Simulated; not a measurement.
# Zn2Ge2O8Ag4Mg2Pb2F12, PBE: a self-consistent calculation at fixed positions

Program: an electronic-structure code (development build), plane waves with its own PAW datasets. The cell is a stack of two films. It was generated, and needn't be a real material.

## Input

Lengths are in Å, energies in eV and positions fractional. Keys for the starting density, mixing and convergence are left out.

```yaml
crystal:
  lattice:
    - [5.422986, -0.001605, -0.001081]
    - [0.00166, -5.613367, -0.001668]
    - [-0.003023, 0.004504, 15.171694]
  atoms:
    - { symbol: Zn, position: [0.264117, 0.870087, 0.419732] }
    - { symbol: Zn, position: [0.74795, 0.488726, 0.17671] }
    - { symbol: Ge, position: [0.259162, 0.354888, 0.059774] }
    - { symbol: Ge, position: [0.780058, 0.964008, 0.283225] }
    - { symbol: O, position: [0.686125, 0.247544, 0.276909] }
    - { symbol: O, position: [0.178327, 0.077596, 0.038572] }
    - { symbol: Ag, position: [0.239572, 0.877668, 0.174968] }
    - { symbol: Ag, position: [0.768318, 0.466667, 0.416983] }
    - { symbol: O, position: [0.555547, 0.395071, 0.063681] }
    - { symbol: O, position: [0.046692, 0.971136, 0.317329] }
    - { symbol: Ag, position: [0.241593, 0.357183, 0.292525] }
    - { symbol: Ag, position: [0.730365, 0.996937, 0.066504] }
    - { symbol: O, position: [0.571165, 0.898429, 0.392397] }
    - { symbol: O, position: [0.0864, 0.484438, 0.140073] }
    - { symbol: O, position: [0.688389, 0.80242, 0.203351] }
    - { symbol: O, position: [0.20223, 0.527845, 0.443953] }
    - { symbol: Mg, position: [0.889042, 0.370094, 0.720314] }
    - { symbol: Mg, position: [0.352095, 0.85553, 0.963805] }
    - { symbol: Pb, position: [0.364071, 0.902062, 0.71764] }
    - { symbol: Pb, position: [0.878047, 0.34764, 0.956563] }
    - { symbol: F, position: [0.052075, 0.102292, 0.674549] }
    - { symbol: F, position: [0.534223, 0.515655, 0.929928] }
    - { symbol: F, position: [0.535915, 0.89172, 0.589295] }
    - { symbol: F, position: [0.009101, 0.350073, 0.837086] }
    - { symbol: F, position: [0.086844, 0.764335, 0.500365] }
    - { symbol: F, position: [0.564046, 0.221293, 0.746299] }
    - { symbol: F, position: [0.206429, 0.251908, 0.501059] }
    - { symbol: F, position: [0.701759, 0.690257, 0.737111] }
    - { symbol: F, position: [0.744258, 0.40961, 0.59436] }
    - { symbol: F, position: [0.242611, 0.863451, 0.843697] }
    - { symbol: F, position: [0.188227, 0.547218, 0.679639] }
    - { symbol: F, position: [0.698176, 0.030865, 0.921975] }
kpoints:
  mp_grid: { grid: [4, 3, 2], shift: [0.5, 0.5, 0.0] }
magnetization:
  spin_polarized: false
scf:
  occupations: { method: fermi_dirac }
  lower_state_search: "off"
hamiltonian:
  pseudopotentials: { kind: paw }
  xc: pbe
total_charge: 1
basis:
  ecutwfc: 420
```

## Result

- Free energy: -87479.7869 eV per cell, -2733.7433 eV per atom (its zero depends on the PAW datasets)
- Energy extrapolated to zero smearing: -87479.6128 eV per cell
- Valence electrons: 307
- k-points at the start of the run: 12
- Spin: not polarised

Electrons near each atom are the smooth valence density's integral over a sphere (radii in Å: Zn 1.40, Ge 1.40, O 0.95, Ag 1.40, Mg 1.40, Pb 1.40, F 0.96). The spheres may overlap, only waves up to 11 Å⁻¹ are summed, and the values aren't ionic charges.

| Atom | Electrons |
|---|---|
| Zn 1 | 12.86 |
| Zn 2 | 11.88 |
| Ge 3 | 15.54 |
| Ge 4 | 16.31 |
| O 5 | 5.75 |
| O 6 | 5.86 |
| Ag 7 | 17.88 |
| Ag 8 | 17.67 |
| O 9 | 5.85 |
| O 10 | 5.93 |
| Ag 11 | 17.78 |
| Ag 12 | 18.02 |
| O 13 | 5.62 |
| O 14 | 5.76 |
| O 15 | 5.91 |
| O 16 | 5.33 |
| Mg 17 | 9.96 |
| Mg 18 | 9.39 |
| Pb 19 | 11.93 |
| Pb 20 | 12.36 |
| F 21 | 6.69 |
| F 22 | 6.71 |
| F 23 | 6.56 |
| F 24 | 6.79 |
| F 25 | 6.68 |
| F 26 | 6.69 |
| F 27 | 6.45 |
| F 28 | 6.66 |
| F 29 | 6.51 |
| F 30 | 6.75 |
| F 31 | 6.64 |
| F 32 | 6.70 |

Long-wave Fourier components of the smooth valence density, as its integral over the cell times exp(-iG·r), in electrons:

| h k l | d, Å | Re | Im |
|---|---|---|---|
| 0 0 1 | 15.172 | 17.5 | -36.3 |
| 0 0 2 | 7.586 | -10.0 | -5.90 |
| 0 1 0 | 5.613 | 4.51 | -11.2 |
| 1 0 0 | 5.423 | 3.68 | -2.42 |
| 0 1 -1 | 5.266 | 10.2 | -9.54 |
| 0 1 1 | 5.264 | 14.8 | -19.3 |
| 1 0 -1 | 5.107 | -9.08 | 11.7 |
| 1 0 1 | 5.106 | -9.69 | 2.20 |
| 0 0 3 | 5.057 | 24.5 | -28.6 |
| 0 1 -2 | 4.514 | -9.09 | 1.88 |
| 0 1 2 | 4.511 | -5.33 | -9.53 |
| 1 0 -2 | 4.412 | -2.88 | -5.95 |
| 1 0 2 | 4.411 | -8.26 | -0.75 |
| 1 1 0 | 3.901 | -1.02 | -35.2 |

This state isn't known to be the ground state.
